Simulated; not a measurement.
# W2Al2B2, HSE06: a self-consistent calculation at fixed positions

Program: an electronic-structure code (development build), plane waves with its own PAW datasets. The cell matches entry 4343329 of the Crystallography Open Database, at 0.983 times its volume per atom.

## Input

Lengths are in Å, energies in eV and positions fractional. Keys for the starting density, mixing and convergence are left out.

```yaml
crystal:
  lattice:
    - [3.182967, 0.0, 0.0]
    - [1.591483, -6.912484, 0.0]
    - [0.0, 0.0, -3.083947]
  atoms:
    - { symbol: W, position: [0.91002, 0.17996, 0.75], spin: 1.0 }
    - { symbol: W, position: [0.08998, 0.82004, 0.25], spin: 1.0 }
    - { symbol: Al, position: [0.30058, 0.39884, 0.25] }
    - { symbol: Al, position: [0.69942, 0.60116, 0.75] }
    - { symbol: B, position: [0.4645, 0.071, 0.25] }
    - { symbol: B, position: [0.5355, 0.929, 0.75] }
kpoints:
  mp_grid: { grid: [6, 3, 6], shift: [0, 0, 0] }
magnetization:
  spin_polarized: true
scf:
  occupations: { method: fermi_dirac, width: 0.0211 }
hamiltonian:
  pseudopotentials: { kind: paw }
  xc: hse06
basis:
  ecutwfc: 420
```

## Result

- Free energy: -22161.2515 eV per cell, -3693.5419 eV per atom (its zero depends on the PAW datasets)
- Energy extrapolated to zero smearing: -22161.2511 eV per cell
- Valence electrons: 40
- k-points at the start of the run: 40
- Spin: collinear, with every site's spin moment under 0.01 μB

Electrons near each atom are the smooth valence density's integral over a sphere (radii in Å: W 1.40, Al 1.40, B 1.15). The spheres may overlap, only waves up to 11 Å⁻¹ are summed, and the values aren't ionic charges.

| Atom | Electrons |
|---|---|
| W 1 | 12.84 |
| W 2 | 12.84 |
| Al 3 | 2.68 |
| Al 4 | 2.68 |
| B 5 | 3.39 |
| B 6 | 3.39 |

Long-wave Fourier components of the smooth valence density, as its integral over the cell times exp(-iG·r), in electrons:

| h k l | d, Å | Re | Im |
|---|---|---|---|
| 0 1 0 | 6.912 | 11.5 | 0.00 |
| 0 2 0 | 3.456 | -8.29 | 0.00 |
| 1 0 0 | 3.102 | 9.70 | 0.00 |
| 1 1 0 | 3.102 | 9.70 | 0.00 |
| 0 1 1 | 2.816 | 10.8 | 0.00 |
| 0 1 -1 | 2.816 | -10.8 | 0.00 |
| 1 2 0 | 2.619 | -2.89 | 0.00 |
| 1 -1 0 | 2.619 | -2.90 | 0.00 |
| 0 3 0 | 2.304 | -9.21 | 0.00 |
| 0 2 1 | 2.301 | 6.45 | 0.00 |
| 0 2 -1 | 2.301 | -6.45 | 0.00 |
| 1 0 1 | 2.187 | -5.16 | 0.00 |
| 1 0 -1 | 2.187 | 5.16 | 0.00 |
| 1 1 1 | 2.187 | 5.17 | 0.00 |

This state isn't known to be the ground state.
